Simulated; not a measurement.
# O12Ni2Sr4Mo2, PBE +U: a self-consistent calculation at fixed positions

Program: an electronic-structure code (development build), plane waves with its own PAW datasets. The cell matches entry 1541624 of the Crystallography Open Database, at 0.991 times its volume per atom.

## Input

Lengths are in Å, energies in eV and positions fractional. Keys for the starting density, mixing and convergence are left out.

```yaml
crystal:
  lattice:
    - [3.9271272, 7.85425441, 3.9271272]
    - [3.9271272, 0.0, 3.9271272]
    - [-3.9271272, 0.0, 3.9271272]
  atoms:
    - { symbol: O, position: [0.0, 0.25, 0.75], spin: 0.0 }
    - { symbol: O, position: [0.5, 0.25, 0.25], spin: 0.0 }
    - { symbol: O, position: [0.25, 0.75, 0.0], spin: 0.0 }
    - { symbol: O, position: [0.75, 0.75, 0.5], spin: 0.0 }
    - { symbol: O, position: [0.0, 0.75, 0.25], spin: 0.0 }
    - { symbol: O, position: [0.5, 0.75, 0.75], spin: 0.0 }
    - { symbol: O, position: [0.25, 0.25, 0.5], spin: 0.0 }
    - { symbol: O, position: [0.75, 0.25, 0.0], spin: 0.0 }
    - { symbol: O, position: [0.0, 0.25, 0.25], spin: 0.0 }
    - { symbol: O, position: [0.5, 0.25, 0.75], spin: 0.0 }
    - { symbol: O, position: [0.0, 0.75, 0.75], spin: 0.0 }
    - { symbol: O, position: [0.5, 0.75, 0.25], spin: 0.0 }
    - { symbol: Ni, position: [0.0, 0.5, 0.5], spin: 2.0 }
    - { symbol: Ni, position: [0.5, 0.5, 0.0], spin: -2.0 }
    - { symbol: Sr, position: [0.25, 0.25, 0.0], spin: 0.0 }
    - { symbol: Sr, position: [0.75, 0.25, 0.5], spin: 0.0 }
    - { symbol: Sr, position: [0.25, 0.75, 0.5], spin: 0.0 }
    - { symbol: Sr, position: [0.75, 0.75, 0.0], spin: 0.0 }
    - { symbol: Mo, position: [0.0, 0.0, 0.0], spin: 2.0 }
    - { symbol: Mo, position: [0.5, 0.0, 0.5], spin: -2.0 }
kpoints:
  mp_grid: { grid: [3, 4, 3], shift: [0.5, 0.5, 0.5] }
magnetization:
  spin_polarized: true
scf:
  occupations: { method: gaussian, width: 0.2423 }
hamiltonian:
  pseudopotentials: { kind: paw }
  xc: pbe
  hubbard:
    projectors: all-electron-ortho-atomic
    sites:
      - { species: Mo, l: d, u_eff: 1.66 }
      - { species: Ni, l: d, u_eff: 2.56 }
basis:
  ecutwfc: 420
```

## Result

- Free energy: -42586.0685 eV per cell, -2129.3034 eV per atom (its zero depends on the PAW datasets)
- Energy extrapolated to zero smearing: -42586.0685 eV per cell
- Valence electrons: 176
- k-points at the start of the run: 12
- Spin: collinear
- Total spin moment of the cell: about 0.0 μB

Electrons near each atom are the smooth valence density's integral over a sphere (radii in Å: O 0.95, Ni 1.38, Sr 1.40, Mo 1.40). The spheres may overlap, only waves up to 11 Å⁻¹ are summed, and the values aren't ionic charges. The spin moments are the program's own, from other spheres that don't overlap.

| Atom | Electrons | Spin moment, μB |
|---|---|---|
| O 1 | 5.72 | 0.05 |
| O 2 | 5.72 | -0.05 |
| O 3 | 5.72 | -0.06 |
| O 4 | 5.72 | 0.06 |
| O 5 | 5.72 | 0.05 |
| O 6 | 5.72 | -0.05 |
| O 7 | 5.72 | 0.06 |
| O 8 | 5.72 | -0.06 |
| O 9 | 5.72 | 0.05 |
| O 10 | 5.72 | -0.05 |
| O 11 | 5.72 | 0.05 |
| O 12 | 5.72 | -0.05 |
| Ni 13 | 18.28 | 1.60 |
| Ni 14 | 18.28 | -1.60 |
| Sr 15 | 8.02 | 0.00 |
| Sr 16 | 8.02 | 0.00 |
| Sr 17 | 8.02 | 0.00 |
| Sr 18 | 8.02 | 0.00 |
| Mo 19 | 13.40 | 0.01 |
| Mo 20 | 13.40 | -0.01 |

Long-wave Fourier components of the smooth valence density, as its integral over the cell times exp(-iG·r), in electrons:

| h k l | d, Å | Re | Im |
|---|---|---|---|
| 0 1 0 | 4.535 | -10.6 | 0.00 |
| 1 0 1 | 4.535 | -10.6 | 0.00 |
| 1 0 -1 | 4.535 | -10.6 | 0.00 |
| 2 1 0 | 4.535 | -10.6 | 0.00 |
| 2 0 0 | 3.927 | 44.9 | 0.00 |
| 1 1 1 | 3.927 | 44.9 | 0.00 |
| 1 1 -1 | 3.927 | 44.9 | 0.00 |
| 1 -1 1 | 2.777 | 39.3 | 0.00 |
| 1 -1 -1 | 2.777 | 39.3 | 0.00 |
| 3 1 1 | 2.777 | 39.3 | 0.00 |
| 3 1 -1 | 2.777 | 39.3 | 0.00 |
| 0 0 2 | 2.777 | 39.3 | 0.00 |
| 2 2 0 | 2.777 | 39.3 | 0.00 |
| 2 -1 0 | 2.368 | -12.4 | 0.00 |

This state isn't known to be the ground state.
